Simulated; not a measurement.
# YbPt3, r2SCAN: a self-consistent calculation at fixed positions

Program: an electronic-structure code (development build), plane waves with its own PAW datasets. The cell matches entry 1539219 of the Crystallography Open Database, at 0.966 times its volume per atom.

## Input

Lengths are in Å, energies in eV and positions fractional. Keys for the starting density, mixing and convergence are left out.

```yaml
crystal:
  lattice:
    - [4.00849247, 0.0, 0.0]
    - [0.0, 4.00849247, 0.0]
    - [0.0, 0.0, 4.00849247]
  atoms:
    - { symbol: Yb, position: [0.0, 0.0, 0.0] }
    - { symbol: Pt, position: [0.0, 0.5, 0.5] }
    - { symbol: Pt, position: [0.5, 0.0, 0.5] }
    - { symbol: Pt, position: [0.5, 0.5, 0.0] }
kpoints:
  mp_grid: { grid: [5, 5, 5], shift: [0.5, 0.5, 0.5] }
magnetization:
  spin_polarized: false
scf:
  occupations: { method: methfessel_paxton, width: 0.2565 }
  lower_state_search: standard
hamiltonian:
  pseudopotentials: { kind: paw }
  xc: r2scan
basis:
  ecutwfc: 500
```

## Result

- Free energy: -51419.4159 eV per cell, -12854.8540 eV per atom (its zero depends on the PAW datasets)
- Energy extrapolated to zero smearing: -51419.4232 eV per cell
- Valence electrons: 78
- k-points at the start of the run: 10
- Spin: not polarised

Electrons near each atom are the smooth valence density's integral over a sphere (radii in Å: Yb 1.40, Pt 1.40). The spheres may overlap, only waves up to 11 Å⁻¹ are summed, and the values aren't ionic charges.

| Atom | Electrons |
|---|---|
| Yb 1 | 22.40 |
| Pt 2 | 17.14 |
| Pt 3 | 17.14 |
| Pt 4 | 17.14 |

Long-wave Fourier components of the smooth valence density, as its integral over the cell times exp(-iG·r), in electrons:

| h k l | d, Å | Re | Im |
|---|---|---|---|
| 0 0 1 | 4.008 | 5.56 | 0.00 |
| 0 1 0 | 4.008 | 5.56 | 0.00 |
| 1 0 0 | 4.008 | 5.56 | 0.00 |
| 0 1 1 | 2.834 | 5.54 | 0.00 |
| 0 1 -1 | 2.834 | 5.54 | 0.00 |
| 1 0 1 | 2.834 | 5.54 | 0.00 |
| 1 0 -1 | 2.834 | 5.54 | 0.00 |
| 1 1 0 | 2.834 | 5.54 | 0.00 |
| 1 -1 0 | 2.834 | 5.54 | 0.00 |
| 1 1 1 | 2.314 | 37.7 | 0.00 |
| 1 1 -1 | 2.314 | 37.7 | 0.00 |
| 1 -1 1 | 2.314 | 37.7 | 0.00 |
| 1 -1 -1 | 2.314 | 37.7 | 0.00 |
| 0 0 2 | 2.004 | 31.0 | 0.00 |

This state isn't known to be the ground state.
